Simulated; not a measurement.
# Te4V3, PBE: a self-consistent calculation at fixed positions

Program: an electronic-structure code (development build), plane waves with its own PAW datasets. The cell is strained, with displaced atoms. It was generated, and needn't be a real material.

## Input

Lengths are in Å, energies in eV and positions fractional. Keys for the starting density, mixing and convergence are left out.

```yaml
crystal:
  lattice:
    - [-0.006291, 3.677784, 0.003004]
    - [7.149757, -1.85083, -0.018418]
    - [3.091947, -0.009959, -6.05516]
  atoms:
    - { symbol: Te, position: [0.095802, 0.20582, 0.546352] }
    - { symbol: Te, position: [0.895258, 0.777364, 0.470088] }
    - { symbol: V, position: [0.047789, 0.028841, 0.949959] }
    - { symbol: Te, position: [0.742759, 0.312547, 0.979031] }
    - { symbol: Te, position: [0.352278, 0.681811, 0.984584] }
    - { symbol: V, position: [0.198421, 0.547809, 0.713287] }
    - { symbol: V, position: [0.788338, 0.493597, 0.233957] }
kpoints:
  mp_grid: { grid: [5, 3, 3], shift: [0.0, 0.5, 0.5] }
magnetization:
  spin_polarized: false
scf:
  occupations: { method: fermi_dirac }
  lower_state_search: "off"
hamiltonian:
  pseudopotentials: { kind: paw }
  xc: pbe
basis:
  ecutwfc: 420
```

## Result

- Free energy: -36654.0310 eV per cell, -5236.2901 eV per atom (its zero depends on the PAW datasets)
- Energy extrapolated to zero smearing: -36653.8405 eV per cell
- Valence electrons: 103
- k-points at the start of the run: 23
- Spin: not polarised

Electrons near each atom are the smooth valence density's integral over a sphere (radii in Å: Te 1.40, V 1.40). The spheres may overlap, only waves up to 11 Å⁻¹ are summed, and the values aren't ionic charges.

| Atom | Electrons |
|---|---|
| Te 1 | 14.20 |
| Te 2 | 14.28 |
| V 3 | 12.02 |
| Te 4 | 14.50 |
| Te 5 | 14.48 |
| V 6 | 12.88 |
| V 7 | 12.38 |

Long-wave Fourier components of the smooth valence density, as the integral over the cell of the density times exp(-iG·r), in electrons:

| h k l | d, Å | Re | Im |
|---|---|---|---|
| 0 1 0 | 6.357 | -16.2 | 1.01 |
| 0 0 1 | 6.048 | 9.99 | 7.84 |
| 0 1 1 | 5.942 | -1.10 | 0.05 |
| 0 1 -1 | 3.631 | -6.26 | -5.93 |
| 0 2 1 | 3.563 | 20.7 | -2.01 |
| 1 -1 0 | 3.535 | 2.31 | 1.99 |
| 1 0 0 | 3.531 | 24.4 | 0.05 |
| 0 1 2 | 3.399 | 13.3 | 6.07 |
| 1 -1 -1 | 3.239 | -0.71 | 2.35 |
| 1 0 1 | 3.231 | 5.19 | 5.26 |
| 0 2 0 | 3.179 | -7.20 | -9.80 |
| 0 0 2 | 3.024 | 25.9 | 2.01 |
| 0 2 2 | 2.971 | -39.5 | -2.39 |
| 1 0 -1 | 2.895 | -31.2 | -1.78 |

This state isn't known to be the ground state.
